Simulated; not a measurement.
# Pd4In4Eu3, a composed functional: a self-consistent calculation at fixed positions

Program: an electronic-structure code (development build), plane waves with its own PAW datasets. The cell is a crystal's, with a point defect. It was generated, and needn't be a real material.

## Input

Lengths are in Å, energies in eV and positions fractional. Keys for the starting density, mixing and convergence are left out.

```yaml
crystal:
  lattice:
    - [7.458276, -0.035375, -0.004755]
    - [-0.021128, 4.411342, 0.001069]
    - [-0.005427, 0.002042, 8.558604]
  atoms:
    - { symbol: Pd, position: [0.151108, 0.205446, 0.065462] }
    - { symbol: Pd, position: [0.341026, 0.771294, 0.567632] }
    - { symbol: Pd, position: [0.603214, 0.221386, 0.432489] }
    - { symbol: Pd, position: [0.90042, 0.82245, 0.946951] }
    - { symbol: In, position: [0.233099, 0.281646, 0.358897] }
    - { symbol: In, position: [0.207448, 0.741225, 0.877114] }
    - { symbol: In, position: [0.790031, 0.199039, 0.099583] }
    - { symbol: In, position: [0.72797, 0.775874, 0.60109] }
    - { symbol: Eu, position: [0.489017, 0.762503, 0.190644] }
    - { symbol: Eu, position: [0.500317, 0.199366, 0.805262] }
    - { symbol: Eu, position: [0.010537, 0.725115, 0.335328] }
kpoints:
  mp_grid: { grid: [3, 4, 2], shift: [0.5, 0.5, 0.0] }
magnetization:
  spin_polarized: false
scf:
  occupations: { method: fermi_dirac }
  lower_state_search: "off"
hamiltonian:
  pseudopotentials: { kind: paw }
  xc: { exchange: { rpbe: 0.77, slater: 0.23 }, correlation: pbe }
basis:
  ecutwfc: 420
```

## Result

- Free energy: -76103.6742 eV per cell, -6918.5158 eV per atom (its zero depends on the PAW datasets)
- Energy extrapolated to zero smearing: -76102.3183 eV per cell
- Valence electrons: 175
- k-points at the start of the run: 12
- Spin: not polarised

Electrons near each atom are the smooth valence density's integral over a sphere (radii in Å: Pd 1.40, In 1.40, Eu 1.40). The spheres may overlap, only waves up to 11 Å⁻¹ are summed, and the values aren't ionic charges.

| Atom | Electrons |
|---|---|
| Pd 1 | 17.34 |
| Pd 2 | 17.17 |
| Pd 3 | 17.21 |
| Pd 4 | 17.49 |
| In 5 | 11.75 |
| In 6 | 11.67 |
| In 7 | 11.76 |
| In 8 | 11.48 |
| Eu 9 | 14.72 |
| Eu 10 | 14.72 |
| Eu 11 | 14.86 |

Long-wave Fourier components of the smooth valence density, as its integral over the cell times exp(-iG·r), in electrons:

| h k l | d, Å | Re | Im |
|---|---|---|---|
| 0 0 1 | 8.559 | 4.74 | -15.3 |
| 1 0 0 | 7.458 | -8.55 | -9.83 |
| 1 0 -1 | 5.626 | 29.3 | 11.0 |
| 1 0 1 | 5.619 | 25.8 | -11.5 |
| 0 1 0 | 4.411 | 20.2 | 12.6 |
| 0 0 2 | 4.279 | 19.9 | 9.41 |
| 0 1 1 | 3.922 | -3.43 | -3.39 |
| 0 1 -1 | 3.920 | 23.1 | -12.7 |
| 1 -1 0 | 3.813 | -4.63 | -7.50 |
| 1 1 0 | 3.781 | 0.59 | 21.3 |
| 2 0 0 | 3.729 | -0.95 | -5.25 |
| 1 0 -2 | 3.714 | 7.29 | -6.60 |
| 1 0 2 | 3.710 | 20.2 | 15.6 |
| 1 -1 -1 | 3.484 | 4.77 | 10.5 |

This state isn't known to be the ground state.
